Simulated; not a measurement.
# Ru4Gd2, r2SCAN: a self-consistent calculation at fixed positions

Program: an electronic-structure code (development build), plane waves with its own PAW datasets. The cell is a known structure type with other elements put in, then strained and with its atoms displaced. It was generated, and needn't be a real material.

## Input

Lengths are in Å, energies in eV and positions fractional. Keys for the starting density, mixing and convergence are left out.

```yaml
crystal:
  lattice:
    - [-0.000784, 3.751513, 3.869995]
    - [3.769174, -0.035733, 3.904944]
    - [3.790136, 3.807424, -0.056695]
  atoms:
    - { symbol: Ru, position: [0.62645, 0.590378, 0.692012] }
    - { symbol: Ru, position: [0.047052, 0.616068, 0.651601] }
    - { symbol: Ru, position: [0.675125, 0.668028, 0.104643] }
    - { symbol: Ru, position: [0.592048, 0.135628, 0.633988] }
    - { symbol: Gd, position: [0.962885, 0.001859, 0.964645] }
    - { symbol: Gd, position: [0.264221, 0.208604, 0.30429] }
kpoints:
  mp_grid: { grid: [4, 4, 4], shift: [0.5, 0.5, 0.5] }
magnetization:
  spin_polarized: false
scf:
  occupations: { method: gaussian, width: 0.1794 }
  lower_state_search: standard
hamiltonian:
  pseudopotentials: { kind: paw }
  xc: r2scan
basis:
  ecutwfc: 500
```

## Result

- Free energy: -42237.9926 eV per cell, -7039.6654 eV per atom (its zero depends on the PAW datasets)
- Energy extrapolated to zero smearing: -42237.8925 eV per cell
- Valence electrons: 100
- k-points at the start of the run: 32
- Spin: not polarised

Electrons near each atom are the smooth valence density's integral over a sphere (radii in Å: Ru 1.40, Gd 1.40). The spheres may overlap, only waves up to 11 Å⁻¹ are summed, and the values aren't ionic charges.

| Atom | Electrons |
|---|---|
| Ru 1 | 15.42 |
| Ru 2 | 15.52 |
| Ru 3 | 15.39 |
| Ru 4 | 15.21 |
| Gd 5 | 16.11 |
| Gd 6 | 15.97 |

Long-wave Fourier components of the smooth valence density, as its integral over the cell times exp(-iG·r), in electrons:

| h k l | d, Å | Re | Im |
|---|---|---|---|
| 0 0 1 | 4.473 | -1.40 | 13.9 |
| 0 1 0 | 4.440 | -0.66 | 3.24 |
| 1 0 0 | 4.388 | -0.97 | 12.9 |
| 1 1 1 | 4.387 | 0.20 | 0.95 |
| 1 1 0 | 3.915 | -12.0 | 1.01 |
| 1 0 1 | 3.796 | -4.73 | 11.1 |
| 0 1 1 | 3.780 | -0.77 | 3.80 |
| 0 1 -1 | 2.758 | 16.1 | 14.1 |
| 1 0 -1 | 2.727 | 20.5 | 6.69 |
| 1 2 1 | 2.712 | 15.1 | 2.56 |
| 2 1 1 | 2.694 | 16.9 | -4.77 |
| 1 1 2 | 2.686 | 17.6 | 11.2 |
| 1 -1 0 | 2.672 | 18.8 | -9.26 |
| 1 1 -1 | 2.367 | 19.1 | -18.0 |

This state isn't known to be the ground state.
